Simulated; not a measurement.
# Ni4Si4, a composed functional: a self-consistent calculation at fixed positions

Program: an electronic-structure code (development build), plane waves with its own PAW datasets. The cell is a known structure type with other elements put in, then strained and with its atoms displaced. It was generated, and needn't be a real material.

## Input

Lengths are in Å, energies in eV and positions fractional. Keys for the starting density, mixing and convergence are left out.

```yaml
crystal:
  lattice:
    - [4.572831, 0.083749, 0.008494]
    - [0.083749, 4.593517, -0.053764]
    - [0.008494, -0.053764, 4.584803]
  atoms:
    - { symbol: Ni, position: [0.132679, 0.133894, 0.130955] }
    - { symbol: Ni, position: [0.358279, 0.860567, 0.631448] }
    - { symbol: Ni, position: [0.646417, 0.355233, 0.856296] }
    - { symbol: Ni, position: [0.836517, 0.64608, 0.350119] }
    - { symbol: Si, position: [0.854059, 0.848271, 0.859599] }
    - { symbol: Si, position: [0.669363, 0.14018, 0.311963] }
    - { symbol: Si, position: [0.328776, 0.668515, 0.164652] }
    - { symbol: Si, position: [0.15334, 0.332692, 0.665891] }
kpoints:
  mp_grid: { grid: [4, 4, 4], shift: [0.0, 0.5, 0.0] }
magnetization:
  spin_polarized: false
scf:
  occupations: { method: fermi_dirac }
  lower_state_search: "off"
hamiltonian:
  pseudopotentials: { kind: paw }
  xc: { exchange: rpbe, correlation: pbe }
basis:
  ecutwfc: 420
```

## Result

- Free energy: -25937.0679 eV per cell, -3242.1335 eV per atom (its zero depends on the PAW datasets)
- Energy extrapolated to zero smearing: -25937.0179 eV per cell
- Valence electrons: 88
- k-points at the start of the run: 32
- Spin: not polarised

Electrons near each atom are the smooth valence density's integral over a sphere (radii in Å: Ni 1.38, Si 1.40). The spheres may overlap, only waves up to 11 Å⁻¹ are summed, and the values aren't ionic charges.

| Atom | Electrons |
|---|---|
| Ni 1 | 18.18 |
| Ni 2 | 17.97 |
| Ni 3 | 17.97 |
| Ni 4 | 17.98 |
| Si 5 | 3.74 |
| Si 6 | 3.68 |
| Si 7 | 3.66 |
| Si 8 | 3.58 |

Long-wave Fourier components of the smooth valence density, as its integral over the cell times exp(-iG·r), in electrons:

| h k l | d, Å | Re | Im |
|---|---|---|---|
| 0 1 0 | 4.590 | 1.89 | 0.56 |
| 0 0 1 | 4.584 | 1.14 | -0.69 |
| 1 0 0 | 4.571 | -0.22 | 2.04 |
| 1 1 0 | 3.300 | 1.51 | -27.4 |
| 0 1 -1 | 3.282 | -2.26 | -25.6 |
| 1 0 1 | 3.244 | 4.53 | -23.4 |
| 1 0 -1 | 3.229 | 1.39 | 24.1 |
| 0 1 1 | 3.206 | 2.46 | -26.1 |
| 1 -1 0 | 3.181 | 1.45 | -24.4 |
| 1 1 -1 | 2.696 | 14.4 | -20.8 |
| 1 1 1 | 2.661 | 12.3 | 22.4 |
| 1 -1 1 | 2.637 | 13.3 | -23.9 |
| 1 -1 -1 | 2.590 | 12.3 | 22.7 |
| 0 2 0 | 2.295 | -9.73 | -0.08 |

This state isn't known to be the ground state.
